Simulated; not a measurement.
# Ga2Bi4Se8Cl2, r2SCAN: a self-consistent calculation at fixed positions

Program: an electronic-structure code (development build), plane waves with its own PAW datasets. The cell is a known structure type with other elements put in, at an estimated volume. It was generated, and needn't be a real material.

## Input

Lengths are in Å, energies in eV and positions fractional. Keys for the starting density, mixing and convergence are left out.

```yaml
crystal:
  lattice:
    - [0.0, 4.009698, 0.0]
    - [10.151923, -2.004849, 0.0]
    - [-4.653394, 2.004849, -10.27624]
  atoms:
    - { symbol: Ga, position: [0.8375, 0.1126, 0.4376] }
    - { symbol: Ga, position: [0.1625, 0.8874, 0.5624] }
    - { symbol: Bi, position: [0.20117, 0.30474, 0.9024] }
    - { symbol: Bi, position: [0.79883, 0.69526, 0.0976] }
    - { symbol: Bi, position: [0.5478, 0.3252, 0.2296] }
    - { symbol: Bi, position: [0.4522, 0.6748, 0.7704] }
    - { symbol: Se, position: [0.2851, 0.9169, 0.3467] }
    - { symbol: Se, position: [0.7149, 0.0831, 0.6533] }
    - { symbol: Se, position: [0.5941, 0.1646, 0.9764] }
    - { symbol: Se, position: [0.4059, 0.8354, 0.0236] }
    - { symbol: Se, position: [0.1784, 0.5019, 0.1451] }
    - { symbol: Se, position: [0.8216, 0.4981, 0.8549] }
    - { symbol: Se, position: [0.9592, 0.1366, 0.2182] }
    - { symbol: Se, position: [0.0408, 0.8634, 0.7818] }
    - { symbol: Cl, position: [0.3964, 0.3278, 0.535] }
    - { symbol: Cl, position: [0.6036, 0.6722, 0.465] }
kpoints:
  mp_grid: { grid: [5, 2, 2], shift: [0.0, 0.5, 0.5] }
magnetization:
  spin_polarized: false
scf:
  occupations: { method: fermi_dirac, width: 0.0576 }
  lower_state_search: "off"
hamiltonian:
  pseudopotentials: { kind: paw }
  xc: r2scan
basis:
  ecutwfc: 500
```

## Result

- Free energy: -103225.1986 eV per cell, -6451.5749 eV per atom (its zero depends on the PAW datasets)
- Energy extrapolated to zero smearing: -103225.1986 eV per cell
- Valence electrons: 228
- k-points at the start of the run: 10
- Spin: not polarised

Electrons near each atom are the smooth valence density's integral over a sphere (radii in Å: Ga 1.40, Bi 1.40, Se 1.40, Cl 1.28). The spheres may overlap, only waves up to 11 Å⁻¹ are summed, and the values aren't ionic charges.

| Atom | Electrons |
|---|---|
| Ga 1 | 11.69 |
| Ga 2 | 11.69 |
| Bi 3 | 12.72 |
| Bi 4 | 12.72 |
| Bi 5 | 12.73 |
| Bi 6 | 12.73 |
| Se 7 | 14.99 |
| Se 8 | 14.99 |
| Se 9 | 15.07 |
| Se 10 | 15.07 |
| Se 11 | 15.08 |
| Se 12 | 15.08 |
| Se 13 | 15.03 |
| Se 14 | 15.03 |
| Cl 15 | 6.15 |
| Cl 16 | 6.15 |

Long-wave Fourier components of the smooth valence density, as its integral over the cell times exp(-iG·r), in electrons:

| h k l | d, Å | Re | Im |
|---|---|---|---|
| 0 0 1 | 10.276 | 28.3 | 0.00 |
| 0 1 0 | 9.248 | 22.3 | 0.00 |
| 0 1 -1 | 8.951 | -15.9 | 0.00 |
| 0 1 1 | 5.789 | -49.4 | 0.00 |
| 0 1 -2 | 5.572 | 2.73 | 0.00 |
| 0 0 2 | 5.138 | -4.15 | 0.00 |
| 0 2 -1 | 5.072 | -13.7 | 0.00 |
| 0 2 0 | 4.624 | -8.67 | 0.00 |
| 0 2 -2 | 4.476 | -0.68 | 0.00 |
| 1 0 0 | 3.913 | -0.98 | 0.00 |
| 1 -1 1 | 3.913 | -0.98 | 0.00 |
| 0 1 2 | 3.865 | 15.3 | 0.00 |
| 1 0 1 | 3.789 | -15.4 | 0.00 |
| 1 -1 0 | 3.789 | -15.4 | 0.00 |

This state isn't known to be the ground state.
